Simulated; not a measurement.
# Sc6Pt2, a composed functional: a self-consistent calculation at fixed positions

Program: an electronic-structure code (development build), plane waves with its own PAW datasets. The cell is a known structure type with other elements put in, then strained and with its atoms displaced. It was generated, and needn't be a real material.

## Input

Lengths are in Å, energies in eV and positions fractional. Keys for the starting density, mixing and convergence are left out.

```yaml
crystal:
  lattice:
    - [5.450334, 0.016916, 0.019202]
    - [0.016916, 5.460325, 0.009641]
    - [0.019202, 0.009641, 5.472792]
  atoms:
    - { symbol: Sc, position: [0.252391, 0.007686, 0.51255] }
    - { symbol: Sc, position: [0.475213, 0.749464, 0.003463] }
    - { symbol: Sc, position: [0.743213, 0.003768, 0.483827] }
    - { symbol: Sc, position: [0.502108, 0.259922, 0.992354] }
    - { symbol: Sc, position: [0.030212, 0.489024, 0.75157] }
    - { symbol: Sc, position: [0.005292, 0.505007, 0.251406] }
    - { symbol: Pt, position: [0.009583, 0.015171, 0.998309] }
    - { symbol: Pt, position: [0.512273, 0.478427, 0.534291] }
kpoints:
  mp_grid: { grid: [4, 4, 4], shift: [0.5, 0.5, 0.5] }
magnetization:
  spin_polarized: false
scf:
  occupations: { method: fermi_dirac }
  lower_state_search: "off"
hamiltonian:
  pseudopotentials: { kind: paw }
  xc: { exchange: b88, correlation: pbe }
basis:
  ecutwfc: 420
```

## Result

- Free energy: -37976.4791 eV per cell, -4747.0599 eV per atom (its zero depends on the PAW datasets)
- Energy extrapolated to zero smearing: -37976.2736 eV per cell
- Valence electrons: 102
- k-points at the start of the run: 32
- Spin: not polarised

Electrons near each atom are the smooth valence density's integral over a sphere (radii in Å: Sc 1.40, Pt 1.40). The spheres may overlap, only waves up to 11 Å⁻¹ are summed, and the values aren't ionic charges.

| Atom | Electrons |
|---|---|
| Sc 1 | 9.63 |
| Sc 2 | 9.62 |
| Sc 3 | 9.60 |
| Sc 4 | 9.66 |
| Sc 5 | 9.65 |
| Sc 6 | 9.60 |
| Pt 7 | 16.92 |
| Pt 8 | 16.94 |

Long-wave Fourier components of the smooth valence density, as its integral over the cell times exp(-iG·r), in electrons:

| h k l | d, Å | Re | Im |
|---|---|---|---|
| 0 0 1 | 5.473 | 0.44 | 3.52 |
| 0 1 0 | 5.460 | -0.52 | -4.55 |
| 1 0 0 | 5.450 | -0.57 | -3.06 |
| 1 0 1 | 3.875 | 13.7 | -5.91 |
| 0 1 1 | 3.872 | 11.9 | -1.81 |
| 1 1 0 | 3.869 | 12.2 | 0.26 |
| 0 1 -1 | 3.859 | 8.48 | 3.92 |
| 1 0 -1 | 3.848 | 8.97 | 0.09 |
| 1 -1 0 | 3.845 | 10.0 | -0.43 |
| 1 1 1 | 3.171 | 2.46 | 0.26 |
| 1 -1 1 | 3.150 | 0.54 | 5.59 |
| 1 1 -1 | 3.148 | 1.98 | -4.88 |
| 1 -1 -1 | 3.143 | -0.44 | -0.07 |
| 0 0 2 | 2.736 | 30.3 | -3.15 |

This state isn't known to be the ground state.
